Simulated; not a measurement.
# Fe4O8Si2, BLYP: a self-consistent calculation at fixed positions

Program: an electronic-structure code (development build), plane waves with its own PAW datasets. The cell is a crystal's, with a point defect. It was generated, and needn't be a real material.

## Input

Lengths are in Å, energies in eV and positions fractional. Keys for the starting density, mixing and convergence are left out.

```yaml
crystal:
  lattice:
    - [-0.081282, 4.21608, 3.97785]
    - [4.113162, -0.15276, 4.049328]
    - [4.20912, 4.383516, -0.248717]
  atoms:
    - { symbol: Fe, position: [0.648769, 0.626995, 0.618134] }
    - { symbol: Fe, position: [0.120729, 0.628917, 0.598985] }
    - { symbol: Fe, position: [0.650414, 0.618193, 0.12397] }
    - { symbol: Fe, position: [0.631569, 0.123125, 0.607698] }
    - { symbol: O, position: [0.945761, 0.026939, 0.042326] }
    - { symbol: Si, position: [0.241135, 0.250555, 0.233876] }
    - { symbol: O, position: [0.397986, 0.326736, 0.368822] }
    - { symbol: O, position: [0.369337, 0.877556, 0.853136] }
    - { symbol: O, position: [0.345236, 0.393624, 0.858235] }
    - { symbol: O, position: [0.892364, 0.34746, 0.904297] }
    - { symbol: O, position: [0.904322, 0.378577, 0.371324] }
    - { symbol: Si, position: [0.880926, 0.847449, 0.886666] }
    - { symbol: O, position: [0.372484, 0.857739, 0.380502] }
    - { symbol: O, position: [0.88476, 0.885156, 0.342438] }
kpoints:
  mp_grid: { grid: [4, 4, 4], shift: [0.0, 0.0, 0.5] }
magnetization:
  spin_polarized: false
scf:
  occupations: { method: fermi_dirac, width: 0.0664 }
  lower_state_search: "off"
hamiltonian:
  pseudopotentials: { kind: paw }
  xc: blyp
basis:
  ecutwfc: 420
```

## Result

- Free energy: -23773.3138 eV per cell, -1698.0938 eV per atom (its zero depends on the PAW datasets)
- Energy extrapolated to zero smearing: -23773.1696 eV per cell
- Valence electrons: 120
- k-points at the start of the run: 32
- Spin: not polarised

Electrons near each atom are the smooth valence density's integral over a sphere (radii in Å: Fe 1.40, O 0.95, Si 1.40). The spheres may overlap, only waves up to 11 Å⁻¹ are summed, and the values aren't ionic charges.

| Atom | Electrons |
|---|---|
| Fe 1 | 15.56 |
| Fe 2 | 15.89 |
| Fe 3 | 15.99 |
| Fe 4 | 15.69 |
| O 5 | 5.60 |
| Si 6 | 4.79 |
| O 7 | 5.73 |
| O 8 | 5.47 |
| O 9 | 5.61 |
| O 10 | 5.54 |
| O 11 | 5.79 |
| Si 12 | 4.41 |
| O 13 | 5.63 |
| O 14 | 5.58 |

Long-wave Fourier components of the smooth valence density, as the integral over the cell of the density times exp(-iG·r), in electrons:

| h k l | d, Å | Re | Im |
|---|---|---|---|
| 0 0 1 | 5.087 | -18.4 | 10.0 |
| 0 1 0 | 4.930 | -15.3 | 13.9 |
| 1 0 0 | 4.830 | -10.9 | 18.6 |
| 1 1 1 | 4.701 | -9.14 | -21.4 |
| 1 0 1 | 4.367 | 6.69 | -2.92 |
| 0 1 1 | 4.199 | 0.96 | -5.34 |
| 1 1 0 | 4.127 | -1.24 | -2.07 |
| 0 1 -1 | 3.118 | 2.25 | -1.21 |
| 1 1 2 | 3.028 | 7.39 | 2.31 |
| 1 -1 0 | 3.025 | 0.56 | -0.46 |
| 1 0 -1 | 3.007 | 1.08 | 3.93 |
| 2 1 1 | 2.893 | 7.84 | 0.62 |
| 1 2 1 | 2.883 | 8.62 | -3.46 |
| 1 0 2 | 2.679 | 27.1 | 12.1 |

This state isn't known to be the ground state. Spin polarisation was switched off, and a magnetic state may lie much lower.
